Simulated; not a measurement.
# Pt12Hf4, r2SCAN: a self-consistent calculation at fixed positions

Program: an electronic-structure code (development build), plane waves with its own PAW datasets. The cell is strained, with displaced atoms. It was generated, and needn't be a real material.

## Input

Lengths are in Å, energies in eV and positions fractional. Keys for the starting density, mixing and convergence are left out.

```yaml
crystal:
  lattice:
    - [5.736995, 0.06497, 0.028695]
    - [-2.812232, 4.981595, -0.017178]
    - [0.046882, -0.005341, 9.34884]
  atoms:
    - { symbol: Pt, position: [0.50672, 0.005684, 0.987245] }
    - { symbol: Pt, position: [0.53111, 0.56237, 0.504363] }
    - { symbol: Pt, position: [0.012276, 0.494849, 0.009224] }
    - { symbol: Pt, position: [0.507682, 0.005569, 0.497353] }
    - { symbol: Pt, position: [0.48888, 0.508352, 0.977241] }
    - { symbol: Pt, position: [0.014243, 0.478112, 0.496974] }
    - { symbol: Hf, position: [0.325781, 0.666338, 0.239769] }
    - { symbol: Hf, position: [0.690098, 0.340284, 0.751468] }
    - { symbol: Hf, position: [0.995091, 0.015425, 0.991137] }
    - { symbol: Hf, position: [0.984346, 0.941554, 0.498269] }
    - { symbol: Pt, position: [0.856563, 0.654905, 0.244059] }
    - { symbol: Pt, position: [0.18021, 0.874548, 0.738989] }
    - { symbol: Pt, position: [0.338396, 0.161888, 0.254879] }
    - { symbol: Pt, position: [0.174387, 0.307585, 0.732776] }
    - { symbol: Pt, position: [0.838885, 0.162764, 0.238246] }
    - { symbol: Pt, position: [0.682927, 0.829751, 0.758192] }
kpoints:
  mp_grid: { grid: [4, 4, 2], shift: [0.0, 0.0, 0.0] }
magnetization:
  spin_polarized: false
scf:
  occupations: { method: fermi_dirac }
  lower_state_search: "off"
hamiltonian:
  pseudopotentials: { kind: paw }
  xc: r2scan
basis:
  ecutwfc: 500
```

## Result

- Free energy: -213389.0693 eV per cell, -13336.8168 eV per atom (its zero depends on the PAW datasets)
- Energy extrapolated to zero smearing: -213389.0216 eV per cell
- Valence electrons: 320
- k-points at the start of the run: 20
- Spin: not polarised

Electrons near each atom are the smooth valence density's integral over a sphere (radii in Å: Pt 1.40, Hf 1.40). The spheres may overlap, only waves up to 11 Å⁻¹ are summed, and the values aren't ionic charges.

| Atom | Electrons |
|---|---|
| Pt 1 | 17.11 |
| Pt 2 | 17.20 |
| Pt 3 | 17.17 |
| Pt 4 | 17.10 |
| Pt 5 | 17.13 |
| Pt 6 | 17.09 |
| Hf 7 | 23.96 |
| Hf 8 | 23.93 |
| Hf 9 | 24.01 |
| Hf 10 | 24.17 |
| Pt 11 | 17.11 |
| Pt 12 | 17.22 |
| Pt 13 | 17.01 |
| Pt 14 | 17.20 |
| Pt 15 | 17.09 |
| Pt 16 | 17.23 |

Long-wave Fourier components of the smooth valence density, as its integral over the cell times exp(-iG·r), in electrons:

| h k l | d, Å | Re | Im |
|---|---|---|---|
| 0 0 1 | 9.348 | 0.75 | 3.71 |
| 1 0 0 | 5.028 | 12.6 | 2.99 |
| 0 1 0 | 5.013 | 10.8 | 5.77 |
| 1 -1 0 | 4.931 | 6.91 | 2.31 |
| 0 0 2 | 4.674 | -0.05 | -0.48 |
| 1 0 1 | 4.443 | -16.0 | -5.22 |
| 0 1 -1 | 4.420 | -14.6 | -15.3 |
| 0 1 1 | 4.416 | 13.9 | -5.87 |
| 1 0 -1 | 4.413 | 13.9 | 2.15 |
| 1 -1 1 | 4.378 | 11.2 | 19.0 |
| 1 -1 -1 | 4.345 | -13.6 | -3.58 |
| 1 0 2 | 3.437 | 11.6 | -3.68 |
| 0 1 -2 | 3.421 | 16.6 | 5.29 |
| 0 1 2 | 3.417 | 16.8 | 13.8 |

This state isn't known to be the ground state.
